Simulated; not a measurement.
# BiAgK2Br6, a composed functional: a self-consistent calculation at fixed positions

Program: an electronic-structure code (development build), plane waves with its own PAW datasets. The cell is a known structure type with other elements put in, at an estimated volume. It was generated, and needn't be a real material.

## Input

Lengths are in Å, energies in eV and positions fractional. Keys for the starting density, mixing and convergence are left out.

```yaml
crystal:
  lattice:
    - [0.0, 5.621364, 5.621364]
    - [5.621364, 0.0, 5.621364]
    - [5.621364, 5.621364, 0.0]
  atoms:
    - { symbol: Bi, position: [0.0, 0.0, 0.0] }
    - { symbol: Ag, position: [0.5, 0.5, 0.5] }
    - { symbol: K, position: [0.25, 0.25, 0.25] }
    - { symbol: K, position: [0.75, 0.75, 0.75] }
    - { symbol: Br, position: [0.25055, 0.74945, 0.25055] }
    - { symbol: Br, position: [0.25055, 0.74945, 0.74945] }
    - { symbol: Br, position: [0.74945, 0.25055, 0.74945] }
    - { symbol: Br, position: [0.74945, 0.25055, 0.25055] }
    - { symbol: Br, position: [0.25055, 0.25055, 0.74945] }
    - { symbol: Br, position: [0.74945, 0.74945, 0.25055] }
kpoints:
  mp_grid: { grid: [2, 2, 2], shift: [0, 0, 0] }
magnetization:
  spin_polarized: false
scf:
  occupations: { method: fermi_dirac }
hamiltonian:
  pseudopotentials: { kind: paw }
  xc:
    exchange: pbe
    correlation: pbe
    exx: { coeff: 0.423, omega: 0.305 }
basis:
  ecutwfc: 420
```

## Result

The hybrid ran on the mesh above. Its free energy and density were then corrected to a 3×3×3 mesh, by adding the change that a PBE run showed between the two meshes.

- Free energy: -39806.6647 eV per cell, -3980.6665 eV per atom (its zero depends on the PAW datasets)
- Valence electrons: 94
- k-points at the start of the run: 3
- Spin: not polarised

Electrons near each atom are the smooth valence density's integral over a sphere (radii in Å: Bi 1.40, Ag 1.40, K 1.40, Br 1.40). The spheres may overlap, only waves up to 11 Å⁻¹ are summed, and the values aren't ionic charges.

| Atom | Electrons |
|---|---|
| Bi 1 | 12.56 |
| Ag 2 | 17.91 |
| K 3 | 7.76 |
| K 4 | 7.76 |
| Br 5 | 6.12 |
| Br 6 | 6.12 |
| Br 7 | 6.12 |
| Br 8 | 6.12 |
| Br 9 | 6.12 |
| Br 10 | 6.12 |

Long-wave Fourier components of the smooth valence density, as its integral over the cell times exp(-iG·r), in electrons:

| h k l | d, Å | Re | Im |
|---|---|---|---|
| 0 0 1 | 6.491 | -4.75 | 0.00 |
| 0 1 0 | 6.491 | -4.75 | 0.00 |
| 1 0 0 | 6.491 | -4.75 | 0.00 |
| 1 1 1 | 6.491 | -4.75 | 0.00 |
| 0 1 1 | 5.621 | 25.2 | 0.00 |
| 1 0 1 | 5.621 | 25.2 | 0.00 |
| 1 1 0 | 5.621 | 25.2 | 0.00 |
| 0 1 -1 | 3.975 | 28.3 | 0.00 |
| 1 0 -1 | 3.975 | 28.3 | 0.00 |
| 1 1 2 | 3.975 | 28.3 | 0.00 |
| 1 2 1 | 3.975 | 28.3 | 0.00 |
| 1 -1 0 | 3.975 | 28.3 | 0.00 |
| 2 1 1 | 3.975 | 28.3 | 0.00 |
| 1 1 -1 | 3.390 | -4.94 | 0.00 |

This state isn't known to be the ground state.
